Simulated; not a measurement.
# Ho4O6, a composed functional: a self-consistent calculation at fixed positions

Program: an electronic-structure code (development build), plane waves with its own PAW datasets. The cell is a known structure type with other elements put in, at an estimated volume. It was generated, and needn't be a real material.

## Input

Lengths are in Å, energies in eV and positions fractional. Keys for the starting density, mixing and convergence are left out.

```yaml
crystal:
  lattice:
    - [2.768879, -4.795837, 0.0]
    - [-2.768879, 1.598608, 5.093522]
    - [-2.768879, -4.795837, 0.0]
  atoms:
    - { symbol: Ho, position: [0.6922, 0.0383, 0.6539] }
    - { symbol: Ho, position: [0.3078, 0.4617, 0.8461] }
    - { symbol: Ho, position: [0.3078, 0.9617, 0.3461] }
    - { symbol: Ho, position: [0.6922, 0.5383, 0.1539] }
    - { symbol: O, position: [0.8144, 0.75, 0.4356] }
    - { symbol: O, position: [0.1856, 0.75, 0.75] }
    - { symbol: O, position: [0.5, 0.75, 0.0644] }
    - { symbol: O, position: [0.1856, 0.25, 0.5644] }
    - { symbol: O, position: [0.8144, 0.25, 0.25] }
    - { symbol: O, position: [0.5, 0.25, 0.9356] }
kpoints:
  mp_grid: { grid: [5, 4, 4], shift: [0.5, 0.0, 0.0] }
magnetization:
  spin_polarized: false
scf:
  occupations: { method: gaussian, width: 0.2516 }
  lower_state_search: standard
hamiltonian:
  pseudopotentials: { kind: paw }
  xc: { exchange: r2scan, correlation: pbesol }
basis:
  ecutwfc: 500
```

## Result

- Free energy: -48795.2265 eV per cell, -4879.5227 eV per atom (its zero depends on the PAW datasets)
- Energy extrapolated to zero smearing: -48794.5985 eV per cell
- Valence electrons: 120
- k-points at the start of the run: 42
- Spin: not polarised

Electrons near each atom are the smooth valence density's integral over a sphere (radii in Å: Ho 1.40, O 0.95). The spheres may overlap, only waves up to 11 Å⁻¹ are summed, and the values aren't ionic charges.

| Atom | Electrons |
|---|---|
| Ho 1 | 19.17 |
| Ho 2 | 19.17 |
| Ho 3 | 19.17 |
| Ho 4 | 19.17 |
| O 5 | 5.81 |
| O 6 | 5.81 |
| O 7 | 5.81 |
| O 8 | 5.81 |
| O 9 | 5.81 |
| O 10 | 5.81 |

Long-wave Fourier components of the smooth valence density, as the integral over the cell of the density times exp(-iG·r), in electrons:

| h k l | d, Å | Re | Im |
|---|---|---|---|
| 0 1 1 | 4.062 | -24.9 | 0.00 |
| 1 0 0 | 4.062 | -24.9 | 0.00 |
| 1 -1 1 | 4.062 | -25.0 | 0.00 |
| 0 1 -1 | 2.988 | -38.2 | 0.00 |
| 1 1 1 | 2.988 | -38.2 | 0.00 |
| 1 -2 0 | 2.988 | -38.2 | 0.00 |
| 1 0 2 | 2.769 | 38.2 | 0.00 |
| 1 -1 -1 | 2.769 | 38.2 | 0.00 |
| 2 -1 1 | 2.769 | 38.2 | 0.00 |
| 0 2 0 | 2.547 | 18.0 | 0.00 |
| 1 -1 2 | 2.433 | 19.9 | 0.00 |
| 1 0 -1 | 2.433 | -20.0 | 0.00 |
| 1 1 2 | 2.433 | -20.0 | 0.00 |
| 1 -2 -1 | 2.433 | 20.0 | 0.00 |

This state isn't known to be the ground state. Spin polarisation was switched off, and a magnetic state may lie much lower.
